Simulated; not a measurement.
# Cd2P2S6Li, LDA: a self-consistent calculation at fixed positions

Program: an electronic-structure code (development build), plane waves with its own PAW datasets. The cell is a crystal's, with a point defect. It was generated, and needn't be a real material.

## Input

Lengths are in Å, energies in eV and positions fractional. Keys for the starting density, mixing and convergence are left out.

```yaml
crystal:
  lattice:
    - [3.221726, 5.497796, -0.030251]
    - [-3.153518, 5.458416, 0.053279]
    - [-3.263444, 1.82022, 6.750196]
  atoms:
    - { symbol: Cd, position: [0.326553, 0.335296, 0.987653] }
    - { symbol: Cd, position: [0.669486, 0.654802, 0.014867] }
    - { symbol: P, position: [0.058338, 0.885185, 0.17214] }
    - { symbol: P, position: [0.945793, 0.117619, 0.825328] }
    - { symbol: S, position: [0.761017, 0.141566, 0.262453] }
    - { symbol: S, position: [0.102368, 0.505148, 0.264581] }
    - { symbol: S, position: [0.400072, 0.833182, 0.261339] }
    - { symbol: S, position: [0.234311, 0.860735, 0.740687] }
    - { symbol: S, position: [0.906345, 0.490085, 0.746429] }
    - { symbol: S, position: [0.608178, 0.167053, 0.742501] }
    - { symbol: Li, position: [0.410462, 0.074041, 0.508207] }
kpoints:
  mp_grid: { grid: [4, 4, 3], shift: [0.0, 0.0, 0.0] }
magnetization:
  spin_polarized: false
scf:
  occupations: { method: fermi_dirac }
  lower_state_search: "off"
hamiltonian:
  pseudopotentials: { kind: paw }
  xc: lda
basis:
  ecutwfc: 420
```

## Result

- Free energy: -23110.8316 eV per cell, -2100.9847 eV per atom (its zero depends on the PAW datasets)
- Energy extrapolated to zero smearing: -23110.7450 eV per cell
- Valence electrons: 89
- k-points at the start of the run: 26
- Spin: not polarised

Electrons near each atom are the smooth valence density's integral over a sphere (radii in Å: Cd 1.40, P 1.39, S 1.32, Li 1.40). The spheres may overlap, only waves up to 11 Å⁻¹ are summed, and the values aren't ionic charges.

| Atom | Electrons |
|---|---|
| Cd 1 | 18.63 |
| Cd 2 | 18.63 |
| P 3 | 5.13 |
| P 4 | 5.26 |
| S 5 | 5.27 |
| S 6 | 5.42 |
| S 7 | 5.33 |
| S 8 | 5.36 |
| S 9 | 5.38 |
| S 10 | 5.37 |
| Li 11 | 2.79 |

Long-wave Fourier components of the smooth valence density, as its integral over the cell times exp(-iG·r), in electrons:

| h k l | d, Å | Re | Im |
|---|---|---|---|
| 0 0 1 | 6.703 | 35.4 | -0.12 |
| 0 1 1 | 5.320 | -10.4 | 0.81 |
| 1 0 0 | 5.312 | -10.9 | -1.55 |
| 1 1 0 | 5.279 | -11.2 | -0.99 |
| 1 0 -1 | 4.894 | -10.2 | 0.60 |
| 1 1 1 | 4.819 | -10.2 | -0.59 |
| 0 1 0 | 4.762 | -10.1 | -1.82 |
| 0 1 2 | 3.751 | -10.4 | -1.45 |
| 1 1 -1 | 3.696 | -11.4 | -0.65 |
| 1 0 1 | 3.685 | -11.0 | 1.39 |
| 0 0 2 | 3.351 | 9.77 | 0.01 |
| 1 0 -2 | 3.287 | -20.5 | -1.86 |
| 1 1 2 | 3.249 | -21.6 | -0.77 |
| 0 1 -1 | 3.205 | -20.4 | 0.02 |

This state isn't known to be the ground state.
